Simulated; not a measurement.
# TaSe2Pb, PBE +U: a self-consistent calculation at fixed positions

Program: an electronic-structure code (development build), plane waves with its own PAW datasets. The cell matches entry 1537921 of the Crystallography Open Database, at 0.972 times its volume per atom.

## Input

Lengths are in Å, energies in eV and positions fractional. Keys for the starting density, mixing and convergence are left out.

```yaml
crystal:
  lattice:
    - [3.407579, 0.0, 0.0]
    - [-1.70379, 2.951053, 0.0]
    - [0.0, 0.0, 9.26188]
  atoms:
    - { symbol: Ta, position: [0.3333, 0.6667, 0.5] }
    - { symbol: Se, position: [0.0, 0.0, 0.31] }
    - { symbol: Se, position: [0.0, 0.0, 0.69] }
    - { symbol: Pb, position: [0.0, 0.0, 0.0] }
kpoints:
  mp_grid: { grid: [6, 6, 2], shift: [0.0, 0.0, 0.5] }
magnetization:
  spin_polarized: false
scf:
  occupations: { method: fermi_dirac, width: 0.1356 }
  lower_state_search: "off"
hamiltonian:
  pseudopotentials: { kind: paw }
  xc: pbe
  hubbard:
    projectors: all-electron-ortho-atomic
    sites: [{ species: Ta, l: d, u_eff: 2.76 }]
basis:
  ecutwfc: 420
```

## Result

- Free energy: -32776.0243 eV per cell, -8194.0061 eV per atom (its zero depends on the PAW datasets)
- Energy extrapolated to zero smearing: -32775.9767 eV per cell
- Valence electrons: 59
- k-points at the start of the run: 13
- Spin: not polarised

Electrons near each atom are the smooth valence density's integral over a sphere (radii in Å: Ta 1.40, Se 1.40, Pb 1.40). The spheres may overlap, only waves up to 11 Å⁻¹ are summed, and the values aren't ionic charges.

| Atom | Electrons |
|---|---|
| Ta 1 | 11.17 |
| Se 2 | 15.19 |
| Se 3 | 15.19 |
| Pb 4 | 12.00 |

Eigenvalues of the Hubbard occupation matrices (for one spin):

- Ta 1 5d: 0.36 0.36 0.40 0.40 0.49

Long-wave Fourier components of the smooth valence density, as its integral over the cell times exp(-iG·r), in electrons:

| h k l | d, Å | Re | Im |
|---|---|---|---|
| 0 0 1 | 9.262 | -10.3 | 0.00 |
| 0 0 2 | 4.631 | 0.31 | 0.00 |
| 0 0 3 | 3.087 | 21.2 | 0.00 |
| 1 0 0 | 2.951 | 25.6 | -5.53 |
| 0 1 0 | 2.951 | 25.6 | 5.53 |
| 1 -1 0 | 2.951 | 25.6 | 5.53 |
| 1 0 1 | 2.812 | 2.27 | 5.19 |
| 1 0 -1 | 2.812 | 2.27 | 5.19 |
| 0 1 1 | 2.812 | 2.27 | -5.19 |
| 0 1 -1 | 2.812 | 2.27 | -5.19 |
| 1 -1 1 | 2.812 | 2.27 | -5.18 |
| 1 -1 -1 | 2.812 | 2.27 | -5.18 |
| 1 0 2 | 2.489 | -10.4 | -4.33 |
| 1 0 -2 | 2.489 | -10.4 | -4.33 |

This state isn't known to be the ground state.
